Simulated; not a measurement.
# PtRb2Cl6, HSE06: a self-consistent calculation at fixed positions

Program: an electronic-structure code (development build), plane waves with its own PAW datasets. The cell is strained, with displaced atoms. It was generated, and needn't be a real material.

## Input

Lengths are in Å, energies in eV and positions fractional. Keys for the starting density, mixing and convergence are left out.

```yaml
crystal:
  lattice:
    - [-0.062598, 4.910815, 4.933629]
    - [4.964485, -0.034939, 4.90597]
    - [5.005646, 4.924317, -0.076101]
  atoms:
    - { symbol: Pt, position: [0.008216, 0.990531, 0.993099] }
    - { symbol: Rb, position: [0.249097, 0.247339, 0.241737] }
    - { symbol: Rb, position: [0.7502, 0.747467, 0.751768] }
    - { symbol: Cl, position: [0.779425, 0.225168, 0.227228] }
    - { symbol: Cl, position: [0.227119, 0.768562, 0.234297] }
    - { symbol: Cl, position: [0.234569, 0.76659, 0.756276] }
    - { symbol: Cl, position: [0.763243, 0.228358, 0.762592] }
    - { symbol: Cl, position: [0.237657, 0.238444, 0.758237] }
    - { symbol: Cl, position: [0.757322, 0.760907, 0.236522] }
kpoints:
  mp_grid: { grid: [2, 2, 2], shift: [0, 0, 0] }
magnetization:
  spin_polarized: false
scf:
  occupations: { method: fermi_dirac }
hamiltonian:
  pseudopotentials: { kind: paw }
  xc: hse06
basis:
  ecutwfc: 420
```

## Result

The hybrid ran on the mesh above. Its free energy and density were then corrected to a 3×3×3 mesh, by adding the change that a PBE run showed between the two meshes.

- Free energy: -25557.2614 eV per cell, -2839.6957 eV per atom (its zero depends on the PAW datasets)
- Valence electrons: 78
- k-points at the start of the run: 8
- Spin: not polarised

Electrons near each atom are the smooth valence density's integral over a sphere (radii in Å: Pt 1.40, Rb 1.40, Cl 1.28). The spheres may overlap, only waves up to 11 Å⁻¹ are summed, and the values aren't ionic charges.

| Atom | Electrons |
|---|---|
| Pt 1 | 17.12 |
| Rb 2 | 7.45 |
| Rb 3 | 7.45 |
| Cl 4 | 6.24 |
| Cl 5 | 6.29 |
| Cl 6 | 6.26 |
| Cl 7 | 6.25 |
| Cl 8 | 6.22 |
| Cl 9 | 6.22 |

Long-wave Fourier components of the smooth valence density, as its integral over the cell times exp(-iG·r), in electrons:

| h k l | d, Å | Re | Im |
|---|---|---|---|
| 0 0 1 | 5.788 | 18.7 | 0.75 |
| 1 0 0 | 5.767 | 19.1 | -0.78 |
| 0 1 0 | 5.725 | 19.1 | 0.94 |
| 1 1 1 | 5.671 | 17.3 | 0.87 |
| 0 1 1 | 5.016 | 12.8 | 0.61 |
| 1 1 0 | 4.957 | 12.6 | -0.08 |
| 1 0 1 | 4.935 | 12.7 | -0.41 |
| 1 0 -1 | 3.563 | 13.8 | -0.37 |
| 1 -1 0 | 3.526 | 13.9 | -0.98 |
| 0 1 -1 | 3.515 | 13.7 | 0.06 |
| 1 1 2 | 3.510 | 13.5 | 0.94 |
| 1 2 1 | 3.489 | 13.5 | 1.58 |
| 2 1 1 | 3.480 | 13.5 | -0.77 |
| 1 -1 -1 | 3.035 | 9.88 | -1.33 |

This state isn't known to be the ground state.
